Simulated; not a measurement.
# Cu2O4Ca4Br4, r2SCAN +U: a self-consistent calculation at fixed positions

Program: an electronic-structure code (development build), plane waves with its own PAW datasets. The cell is a slab in vacuum. It was generated, and needn't be a real material.

## Input

Lengths are in Å, energies in eV and positions fractional. Keys for the starting density, mixing and convergence are left out.

```yaml
crystal:
  lattice:
    - [8.954561, 0.0, 0.0]
    - [-0.864626, 3.661732, 0.0]
    - [0.0, 0.0, 23.78277526]
  atoms:
    - { symbol: Cu, position: [0.083457, 0.05894, 0.45273133] }
    - { symbol: Cu, position: [0.197687, 0.174376, 0.61758586] }
    - { symbol: O, position: [0.082554, 0.563484, 0.45138265] }
    - { symbol: O, position: [0.192231, 0.671155, 0.6132804] }
    - { symbol: O, position: [0.025159, 0.026275, 0.37252021] }
    - { symbol: O, position: [0.143271, 0.122827, 0.53207531] }
    - { symbol: Ca, position: [0.194237, 0.596243, 0.35740152] }
    - { symbol: Ca, position: [0.311509, 0.70219, 0.51808899] }
    - { symbol: Ca, position: [0.858808, 0.443006, 0.38684192] }
    - { symbol: Ca, position: [0.9668, 0.546843, 0.54702726] }
    - { symbol: Br, position: [0.758229, 0.918142, 0.4800705] }
    - { symbol: Br, position: [0.869324, 0.023569, 0.64259848] }
    - { symbol: Br, position: [0.394184, 0.236676, 0.42535418] }
    - { symbol: Br, position: [0.518168, 0.322813, 0.58647168] }
kpoints:
  mp_grid: { grid: [2, 5, 1], shift: [0.0, 0.0, 0.0] }
magnetization:
  spin_polarized: false
scf:
  occupations: { method: cold, width: 0.2988 }
  lower_state_search: "off"
hamiltonian:
  pseudopotentials: { kind: paw }
  xc: r2scan
  hubbard:
    projectors: all-electron-ortho-atomic
    sites: [{ species: Cu, l: d, u_eff: 6.23 }]
efield:
  axis: 3
  dipole_correction: true
basis:
  ecutwfc: 500
```

## Result

- Free energy: -34005.5516 eV per cell, -2428.9680 eV per atom (its zero depends on the PAW datasets)
- Energy extrapolated to zero smearing: -34005.5588 eV per cell
- Valence electrons: 130
- k-points at the start of the run: 6
- Spin: not polarised

Electrons near each atom are the smooth valence density's integral over a sphere (radii in Å: Cu 1.40, O 0.95, Ca 1.40, Br 1.40). The spheres may overlap, only waves up to 11 Å⁻¹ are summed, and the values aren't ionic charges.

| Atom | Electrons |
|---|---|
| Cu 1 | 19.46 |
| Cu 2 | 18.75 |
| O 3 | 5.74 |
| O 4 | 5.63 |
| O 5 | 5.67 |
| O 6 | 5.69 |
| Ca 7 | 8.45 |
| Ca 8 | 8.50 |
| Ca 9 | 8.44 |
| Ca 10 | 8.45 |
| Br 11 | 6.13 |
| Br 12 | 5.98 |
| Br 13 | 6.16 |
| Br 14 | 6.03 |

Eigenvalues of the Hubbard occupation matrices (for one spin):

- Cu 1 3d: 0.81 0.98 1.00 1.00 1.00
- Cu 2 3d: 0.78 0.99 0.99 1.00 1.00

Long-wave Fourier components of the smooth valence density, as its integral over the cell times exp(-iG·r), in electrons:

| h k l | d, Å | Re | Im |
|---|---|---|---|
| 0 0 1 | 23.783 | -108 | 1.24 |
| 0 0 2 | 11.891 | 56.6 | -1.33 |
| 1 0 0 | 8.715 | 45.9 | -40.6 |
| 1 0 1 | 8.183 | -32.6 | 27.8 |
| 1 0 -1 | 8.183 | -43.1 | 39.6 |
| 0 0 3 | 7.928 | -3.70 | -1.06 |
| 1 0 2 | 7.029 | 9.31 | -6.83 |
| 1 0 -2 | 7.029 | 28.2 | -27.0 |
| 0 0 4 | 5.946 | -25.7 | 6.08 |
| 1 0 3 | 5.864 | 9.82 | -12.4 |
| 1 0 -3 | 5.864 | -10.0 | 10.5 |
| 1 0 4 | 4.912 | -13.0 | 21.7 |
| 1 0 -4 | 4.912 | -4.50 | 0.93 |
| 0 0 5 | 4.757 | 25.3 | -12.0 |

This state isn't known to be the ground state.
